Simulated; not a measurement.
# ZnZrO6, a composed functional: a self-consistent calculation at fixed positions

Program: an electronic-structure code (development build), plane waves with its own PAW datasets. The cell is a slab in vacuum. It was generated, and needn't be a real material.

## Input

Lengths are in Å, energies in eV and positions fractional. Keys for the starting density, mixing and convergence are left out.

```yaml
crystal:
  lattice:
    - [5.369856, 0.0, 0.0]
    - [0.105575, -5.39589, 0.0]
    - [0.0, 0.0, 19.14309915]
  atoms:
    - { symbol: Zn, position: [0.60189, 0.38022, 0.5451023] }
    - { symbol: Zr, position: [0.113589, 0.877324, 0.54617112] }
    - { symbol: O, position: [0.163661, 0.871538, 0.44971577] }
    - { symbol: O, position: [0.386304, 0.602212, 0.5502952] }
    - { symbol: O, position: [0.638731, 0.382525, 0.44402424] }
    - { symbol: O, position: [0.887351, 0.132409, 0.55252518] }
    - { symbol: O, position: [0.881297, 0.5982, 0.54349445] }
    - { symbol: O, position: [0.380658, 0.147147, 0.55597576] }
kpoints:
  mp_grid: { grid: [4, 4, 1], shift: [0.5, 0.5, 0.0] }
magnetization:
  spin_polarized: false
scf:
  occupations: { method: cold, width: 0.2557 }
  lower_state_search: "off"
hamiltonian:
  pseudopotentials: { kind: paw }
  xc: { exchange: r2scan, correlation: pbe }
efield:
  axis: 3
  dipole_correction: true
  amplitude: -0.21
basis:
  ecutwfc: 500
```

## Result

- Free energy: -10914.7768 eV per cell, -1364.3471 eV per atom (its zero depends on the PAW datasets)
- Energy extrapolated to zero smearing: -10914.7292 eV per cell
- Valence electrons: 60
- k-points at the start of the run: 8
- Spin: not polarised

Electrons near each atom are the smooth valence density's integral over a sphere (radii in Å: Zn 1.40, Zr 1.40, O 0.95). The spheres may overlap, only waves up to 11 Å⁻¹ are summed, and the values aren't ionic charges.

| Atom | Electrons |
|---|---|
| Zn 1 | 13.08 |
| Zr 2 | 11.11 |
| O 3 | 5.45 |
| O 4 | 5.68 |
| O 5 | 5.20 |
| O 6 | 5.67 |
| O 7 | 5.56 |
| O 8 | 5.60 |

Long-wave Fourier components of the smooth valence density, as its integral over the cell times exp(-iG·r), in electrons:

| h k l | d, Å | Re | Im |
|---|---|---|---|
| 0 0 1 | 19.143 | -56.5 | 10.1 |
| 0 0 2 | 9.572 | 46.8 | -18.6 |
| 0 0 3 | 6.381 | -32.5 | 24.5 |
| 0 1 0 | 5.396 | -3.10 | -2.45 |
| 1 0 0 | 5.369 | -2.02 | -0.39 |
| 0 1 1 | 5.194 | 4.23 | 1.89 |
| 0 1 -1 | 5.194 | 1.85 | 2.51 |
| 1 0 1 | 5.169 | 1.98 | -0.03 |
| 1 0 -1 | 5.169 | 1.72 | 0.61 |
| 0 0 4 | 4.786 | 16.4 | -27.2 |
| 0 1 2 | 4.700 | -5.08 | -0.77 |
| 0 1 -2 | 4.700 | -0.66 | -2.26 |
| 1 0 2 | 4.683 | -1.46 | 0.60 |
| 1 0 -2 | 4.683 | -1.24 | -0.68 |

This state isn't known to be the ground state.
